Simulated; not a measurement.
# SnCo2As2S6, r2SCAN: a self-consistent calculation at fixed positions

Program: an electronic-structure code (development build), plane waves with its own PAW datasets. The cell is a known structure type with other elements put in, at an estimated volume. It was generated, and needn't be a real material.

## Input

Lengths are in Å, energies in eV and positions fractional. Keys for the starting density, mixing and convergence are left out.

```yaml
crystal:
  lattice:
    - [6.282567, 0.0, 0.0]
    - [-3.141284, 5.440863, 0.0]
    - [0.0, 0.0, 6.737771]
  atoms:
    - { symbol: Sn, position: [0.0, 0.0, 0.0] }
    - { symbol: Co, position: [0.33333, 0.66667, 0.3823] }
    - { symbol: Co, position: [0.66667, 0.33333, 0.6177] }
    - { symbol: As, position: [0.33333, 0.66667, 0.9266] }
    - { symbol: As, position: [0.66667, 0.33333, 0.0734] }
    - { symbol: S, position: [0.2051, 0.3346, 0.7684] }
    - { symbol: S, position: [0.6654, 0.8705, 0.7684] }
    - { symbol: S, position: [0.1295, 0.7949, 0.7684] }
    - { symbol: S, position: [0.7949, 0.6654, 0.2316] }
    - { symbol: S, position: [0.3346, 0.1295, 0.2316] }
    - { symbol: S, position: [0.8705, 0.2051, 0.2316] }
kpoints:
  mp_grid: { grid: [4, 4, 3], shift: [0.0, 0.0, 0.0] }
magnetization:
  spin_polarized: false
scf:
  occupations: { method: fermi_dirac, width: 0.0116 }
  lower_state_search: "off"
hamiltonian:
  pseudopotentials: { kind: paw }
  xc: r2scan
basis:
  ecutwfc: 500
```

## Result

- Free energy: -31457.3115 eV per cell, -2859.7556 eV per atom (its zero depends on the PAW datasets)
- Energy extrapolated to zero smearing: -31457.3030 eV per cell
- Valence electrons: 114
- k-points at the start of the run: 10
- Spin: not polarised

Electrons near each atom are the smooth valence density's integral over a sphere (radii in Å: Sn 1.40, Co 1.39, As 1.40, S 1.32). The spheres may overlap, only waves up to 11 Å⁻¹ are summed, and the values aren't ionic charges.

| Atom | Electrons |
|---|---|
| Sn 1 | 12.68 |
| Co 2 | 15.70 |
| Co 3 | 15.70 |
| As 4 | 14.70 |
| As 5 | 14.70 |
| S 6 | 5.55 |
| S 7 | 5.55 |
| S 8 | 5.55 |
| S 9 | 5.55 |
| S 10 | 5.55 |
| S 11 | 5.55 |

Long-wave Fourier components of the smooth valence density, as its integral over the cell times exp(-iG·r), in electrons:

| h k l | d, Å | Re | Im |
|---|---|---|---|
| 0 0 1 | 6.738 | 16.7 | 0.00 |
| 1 0 0 | 5.441 | -12.5 | 0.00 |
| 0 1 0 | 5.441 | -12.5 | 0.00 |
| 1 -1 0 | 5.441 | -12.5 | 0.00 |
| 0 1 1 | 4.233 | 11.7 | 0.00 |
| 0 1 -1 | 4.233 | 9.37 | 0.00 |
| 1 0 1 | 4.233 | 9.37 | 0.00 |
| 1 0 -1 | 4.233 | 11.7 | 0.00 |
| 1 -1 1 | 4.233 | 11.7 | 0.00 |
| 1 -1 -1 | 4.233 | 9.37 | 0.00 |
| 0 0 2 | 3.369 | 5.87 | 0.00 |
| 1 1 0 | 3.141 | 48.4 | 0.00 |
| 1 -2 0 | 3.141 | 48.4 | 0.00 |
| 2 -1 0 | 3.141 | 48.4 | 0.00 |

This state isn't known to be the ground state.
